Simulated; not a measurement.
# YRh6BV, PBE: a self-consistent calculation at fixed positions

Program: an electronic-structure code (development build), plane waves with its own PAW datasets. The cell is a stack of two films. It was generated, and needn't be a real material.

## Input

Lengths are in Å, energies in eV and positions fractional. Keys for the starting density, mixing and convergence are left out.

```yaml
crystal:
  lattice:
    - [3.944138, -0.13711, -0.113507]
    - [0.13711, -4.050761, 0.020206]
    - [-0.245819, -0.04376, 8.838983]
  atoms:
    - { symbol: "Y", position: [0.825646, 0.466906, 0.139605] }
    - { symbol: Rh, position: [0.33436, 0.481925, 0.397247] }
    - { symbol: Rh, position: [0.831924, 0.959029, 0.396064] }
    - { symbol: Rh, position: [0.330506, 0.980001, 0.13958] }
    - { symbol: B, position: [0.33131, 0.964387, 0.399749] }
    - { symbol: V, position: [0.671102, 0.194917, 0.841542] }
    - { symbol: Rh, position: [0.135004, 0.196765, 0.64212] }
    - { symbol: Rh, position: [0.647886, 0.713872, 0.6452] }
    - { symbol: Rh, position: [0.1592, 0.713038, 0.844255] }
kpoints:
  mp_grid: { grid: [5, 5, 2], shift: [0.0, 0.0, 0.0] }
magnetization:
  spin_polarized: false
scf:
  occupations: { method: fermi_dirac, width: 0.0247 }
  lower_state_search: "off"
hamiltonian:
  pseudopotentials: { kind: paw }
  xc: pbe
basis:
  ecutwfc: 420
```

## Result

- Free energy: -45335.2412 eV per cell, -5037.2490 eV per atom (its zero depends on the PAW datasets)
- Energy extrapolated to zero smearing: -45335.2283 eV per cell
- Valence electrons: 129
- k-points at the start of the run: 26
- Spin: not polarised

Electrons near each atom are the smooth valence density's integral over a sphere (radii in Å: Y 1.40, Rh 1.40, B 1.15, V 1.40). The spheres may overlap, only waves up to 11 Å⁻¹ are summed, and the values aren't ionic charges.

| Atom | Electrons |
|---|---|
| Y 1 | 9.03 |
| Rh 2 | 16.61 |
| Rh 3 | 16.71 |
| Rh 4 | 16.26 |
| B 5 | 3.54 |
| V 6 | 12.04 |
| Rh 7 | 16.30 |
| Rh 8 | 16.31 |
| Rh 9 | 16.20 |

Long-wave Fourier components of the smooth valence density, as its integral over the cell times exp(-iG·r), in electrons:

| h k l | d, Å | Re | Im |
|---|---|---|---|
| 0 0 1 | 8.828 | -15.4 | 7.77 |
| 0 0 2 | 4.414 | -11.6 | 3.03 |
| 0 1 0 | 4.043 | 9.33 | 6.21 |
| 1 0 0 | 3.933 | -1.09 | -8.26 |
| 0 1 1 | 3.694 | 0.62 | -3.86 |
| 1 0 -1 | 3.671 | 3.22 | -8.83 |
| 0 1 -1 | 3.658 | 3.58 | 4.46 |
| 1 0 1 | 3.518 | -4.05 | 1.46 |
| 1 0 -2 | 3.023 | 1.21 | -2.78 |
| 0 1 2 | 3.001 | -5.06 | -5.96 |
| 0 1 -2 | 2.962 | 2.59 | 4.48 |
| 0 0 3 | 2.943 | -4.78 | -16.4 |
| 1 1 0 | 2.922 | 2.05 | 0.36 |
| 1 0 2 | 2.856 | -1.79 | 3.31 |

This state isn't known to be the ground state.
